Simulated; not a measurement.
# Cs2Au2Br6, PBE: a self-consistent calculation at fixed positions

Program: an electronic-structure code (development build), plane waves with its own PAW datasets. The cell is a known structure type with other elements put in, at an estimated volume. It was generated, and needn't be a real material.

## Input

Lengths are in Å, energies in eV and positions fractional. Keys for the starting density, mixing and convergence are left out.

```yaml
crystal:
  lattice:
    - [3.766975, 6.524591, 0.0]
    - [-3.766975, 6.524591, 0.0]
    - [0.0, 0.0, 6.253333]
  atoms:
    - { symbol: Cs, position: [0.3333, 0.3334, 0.75] }
    - { symbol: Cs, position: [0.6666, 0.6667, 0.25] }
    - { symbol: Au, position: [0.0, 0.0, 0.0] }
    - { symbol: Au, position: [0.0, 0.0, 0.5] }
    - { symbol: Br, position: [0.15432, 0.15432, 0.25] }
    - { symbol: Br, position: [0.84568, 0.30864, 0.75] }
    - { symbol: Br, position: [0.69136, 0.15432, 0.25] }
    - { symbol: Br, position: [0.84568, 0.84568, 0.75] }
    - { symbol: Br, position: [0.15432, 0.69136, 0.25] }
    - { symbol: Br, position: [0.30864, 0.84568, 0.75] }
kpoints:
  mp_grid: { grid: [3, 3, 3], shift: [0.0, 0.0, 0.5] }
magnetization:
  spin_polarized: false
scf:
  occupations: { method: fermi_dirac, width: 0.0242 }
  lower_state_search: "off"
hamiltonian:
  pseudopotentials: { kind: paw }
  xc: pbe
basis:
  ecutwfc: 420
```

## Result

- Free energy: -54344.6671 eV per cell, -5434.4667 eV per atom (its zero depends on the PAW datasets)
- Energy extrapolated to zero smearing: -54344.6578 eV per cell
- Valence electrons: 98
- k-points at the start of the run: 8
- Spin: not polarised

Electrons near each atom are the smooth valence density's integral over a sphere (radii in Å: Cs 1.40, Au 1.40, Br 1.40). The spheres may overlap, only waves up to 11 Å⁻¹ are summed, and the values aren't ionic charges.

| Atom | Electrons |
|---|---|
| Cs 1 | 6.68 |
| Cs 2 | 6.68 |
| Au 3 | 18.02 |
| Au 4 | 18.02 |
| Br 5 | 6.19 |
| Br 6 | 6.19 |
| Br 7 | 6.19 |
| Br 8 | 6.19 |
| Br 9 | 6.19 |
| Br 10 | 6.19 |

Long-wave Fourier components of the smooth valence density, as its integral over the cell times exp(-iG·r), in electrons:

| h k l | d, Å | Re | Im |
|---|---|---|---|
| 0 1 0 | 6.525 | 36.0 | 0.00 |
| 1 0 0 | 6.525 | 36.0 | 0.00 |
| 1 1 0 | 6.525 | 36.0 | 0.00 |
| 0 1 1 | 4.515 | 2.33 | 0.00 |
| 0 1 -1 | 4.515 | -2.33 | 0.00 |
| 1 0 1 | 4.515 | 2.33 | 0.00 |
| 1 0 -1 | 4.515 | -2.33 | 0.00 |
| 1 1 1 | 4.515 | -2.33 | 0.00 |
| 1 1 -1 | 4.515 | 2.33 | 0.00 |
| 1 -1 0 | 3.767 | 28.4 | 0.01 |
| 1 2 0 | 3.767 | 28.4 | 0.00 |
| 2 1 0 | 3.767 | 28.4 | 0.00 |
| 0 2 0 | 3.262 | 11.8 | 0.00 |
| 2 0 0 | 3.262 | 11.8 | 0.00 |

This state isn't known to be the ground state.
